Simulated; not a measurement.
# Ce2Pd6B2, r2SCAN: a self-consistent calculation at fixed positions

Program: an electronic-structure code (development build), plane waves with its own PAW datasets. The cell is a slab in vacuum. It was generated, and needn't be a real material.

## Input

Lengths are in Å, energies in eV and positions fractional. Keys for the starting density, mixing and convergence are left out.

```yaml
crystal:
  lattice:
    - [4.321819, 0.0, 0.0]
    - [0.03429, 4.294225, 0.0]
    - [0.0, 0.0, 23.49080645]
  atoms:
    - { symbol: Ce, position: [0.999946, 0.992767, 0.3666904] }
    - { symbol: Ce, position: [0.976407, 0.995052, 0.54678066] }
    - { symbol: Pd, position: [0.990208, 0.505351, 0.44874722] }
    - { symbol: Pd, position: [0.016981, 0.493885, 0.63399609] }
    - { symbol: Pd, position: [0.505204, 0.023034, 0.44920436] }
    - { symbol: Pd, position: [0.529367, 0.028439, 0.63815631] }
    - { symbol: Pd, position: [0.505592, 0.504848, 0.36184369] }
    - { symbol: Pd, position: [0.484104, 0.497398, 0.5516115] }
    - { symbol: B, position: [0.49205, 0.516465, 0.45372806] }
    - { symbol: B, position: [0.521057, 0.499553, 0.63474449] }
kpoints:
  mp_grid: { grid: [4, 4, 1], shift: [0.5, 0.5, 0.0] }
magnetization:
  spin_polarized: false
scf:
  occupations: { method: fermi_dirac, width: 0.1452 }
  lower_state_search: standard
hamiltonian:
  pseudopotentials: { kind: paw }
  xc: r2scan
efield:
  axis: 3
  dipole_correction: true
  amplitude: -0.169
basis:
  ecutwfc: 500
```

## Result

- Free energy: -55409.0016 eV per cell, -5540.9002 eV per atom (its zero depends on the PAW datasets)
- Energy extrapolated to zero smearing: -55408.5082 eV per cell
- Valence electrons: 138
- k-points at the start of the run: 8
- Spin: not polarised

Electrons near each atom are the smooth valence density's integral over a sphere (radii in Å: Ce 1.40, Pd 1.40, B 1.15). The spheres may overlap, only waves up to 11 Å⁻¹ are summed, and the values aren't ionic charges.

| Atom | Electrons |
|---|---|
| Ce 1 | 9.34 |
| Ce 2 | 9.31 |
| Pd 3 | 17.56 |
| Pd 4 | 17.40 |
| Pd 5 | 17.57 |
| Pd 6 | 17.40 |
| Pd 7 | 17.39 |
| Pd 8 | 17.60 |
| B 9 | 3.00 |
| B 10 | 3.10 |

Long-wave Fourier components of the smooth valence density, as its integral over the cell times exp(-iG·r), in electrons:

| h k l | d, Å | Re | Im |
|---|---|---|---|
| 0 0 1 | 23.491 | -110 | 3.84 |
| 0 0 2 | 11.745 | 44.3 | -3.34 |
| 0 0 3 | 7.830 | 16.1 | -2.76 |
| 0 0 4 | 5.873 | -39.1 | 11.5 |
| 0 0 5 | 4.698 | 23.8 | -17.5 |
| 1 0 0 | 4.322 | -18.5 | 2.81 |
| 0 1 0 | 4.294 | -19.0 | -3.75 |
| 1 0 1 | 4.250 | 14.1 | 0.23 |
| 1 0 -1 | 4.250 | 14.4 | -4.31 |
| 0 1 1 | 4.224 | 17.6 | 5.39 |
| 0 1 -1 | 4.224 | 12.6 | 0.27 |
| 1 0 2 | 4.056 | -4.78 | -1.53 |
| 1 0 -2 | 4.056 | -4.38 | 2.19 |
| 0 1 2 | 4.033 | -8.90 | -2.19 |

This state isn't known to be the ground state.
